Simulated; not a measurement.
# Re4Pb2Hf2S7, PBE: a self-consistent calculation at fixed positions

Program: an electronic-structure code (development build), plane waves with its own PAW datasets. The cell is a crystal's, with a point defect. It was generated, and needn't be a real material.

## Input

Lengths are in Å, energies in eV and positions fractional. Keys for the starting density, mixing and convergence are left out.

```yaml
crystal:
  lattice:
    - [0.173195, 7.573105, 0.177114]
    - [7.060846, -3.62369, -0.151637]
    - [2.097531, -0.08978, -6.263708]
  atoms:
    - { symbol: Re, position: [0.634952, 0.511274, 0.787593] }
    - { symbol: Re, position: [0.137686, 0.525534, 0.712943] }
    - { symbol: Re, position: [0.383697, 0.491795, 0.255102] }
    - { symbol: Re, position: [0.887367, 0.515254, 0.259095] }
    - { symbol: Pb, position: [0.65036, 0.023368, 0.742003] }
    - { symbol: Pb, position: [0.374482, 0.004409, 0.223113] }
    - { symbol: Hf, position: [0.120531, 0.996148, 0.761911] }
    - { symbol: Hf, position: [0.867435, 0.96982, 0.265889] }
    - { symbol: S, position: [0.204959, 0.198113, 0.017178] }
    - { symbol: S, position: [0.02018, 0.80132, 0.506823] }
    - { symbol: S, position: [0.766064, 0.78288, 0.003775] }
    - { symbol: S, position: [0.992339, 0.194879, 0.497746] }
    - { symbol: S, position: [0.442478, 0.208457, 0.538819] }
    - { symbol: S, position: [0.549784, 0.818574, 0.422141] }
    - { symbol: S, position: [0.769277, 0.229257, 0.047742] }
kpoints:
  mp_grid: { grid: [3, 3, 3], shift: [0.5, 0.5, 0.5] }
magnetization:
  spin_polarized: false
scf:
  occupations: { method: cold, width: 0.2057 }
  lower_state_search: "off"
hamiltonian:
  pseudopotentials: { kind: paw }
  xc: pbe
total_charge: 1
basis:
  ecutwfc: 420
```

## Result

- Free energy: -105037.4324 eV per cell, -7002.4955 eV per atom (its zero depends on the PAW datasets)
- Energy extrapolated to zero smearing: -105037.4226 eV per cell
- Valence electrons: 181
- k-points at the start of the run: 14
- Spin: not polarised

Electrons near each atom are the smooth valence density's integral over a sphere (radii in Å: Re 1.40, Pb 1.40, Hf 1.40, S 1.32). The spheres may overlap, only waves up to 11 Å⁻¹ are summed, and the values aren't ionic charges.

| Atom | Electrons |
|---|---|
| Re 1 | 12.92 |
| Re 2 | 12.91 |
| Re 3 | 12.94 |
| Re 4 | 12.93 |
| Pb 5 | 11.98 |
| Pb 6 | 12.07 |
| Hf 7 | 23.95 |
| Hf 8 | 24.28 |
| S 9 | 5.40 |
| S 10 | 5.47 |
| S 11 | 5.41 |
| S 12 | 5.41 |
| S 13 | 5.34 |
| S 14 | 5.49 |
| S 15 | 5.27 |

Long-wave Fourier components of the smooth valence density, as its integral over the cell times exp(-iG·r), in electrons:

| h k l | d, Å | Re | Im |
|---|---|---|---|
| 1 0 0 | 6.766 | 20.6 | 6.62 |
| 0 1 0 | 6.749 | 28.5 | 1.41 |
| 1 -1 0 | 6.440 | 26.7 | -3.01 |
| 0 0 1 | 6.240 | -4.76 | -3.65 |
| 0 1 1 | 5.582 | 2.75 | -4.09 |
| 1 -1 -1 | 4.995 | -11.0 | -3.08 |
| 1 0 1 | 4.897 | 12.9 | 7.24 |
| 1 0 -1 | 4.329 | -20.0 | 1.32 |
| 1 -1 1 | 4.099 | 20.0 | -7.80 |
| 0 1 -1 | 3.978 | -4.39 | -3.64 |
| 1 1 0 | 3.969 | 9.60 | 6.88 |
| 1 1 1 | 3.841 | 14.6 | -0.54 |
| 2 -1 0 | 3.781 | -2.70 | -3.29 |
| 1 -2 0 | 3.772 | 19.0 | -5.06 |

This state isn't known to be the ground state.
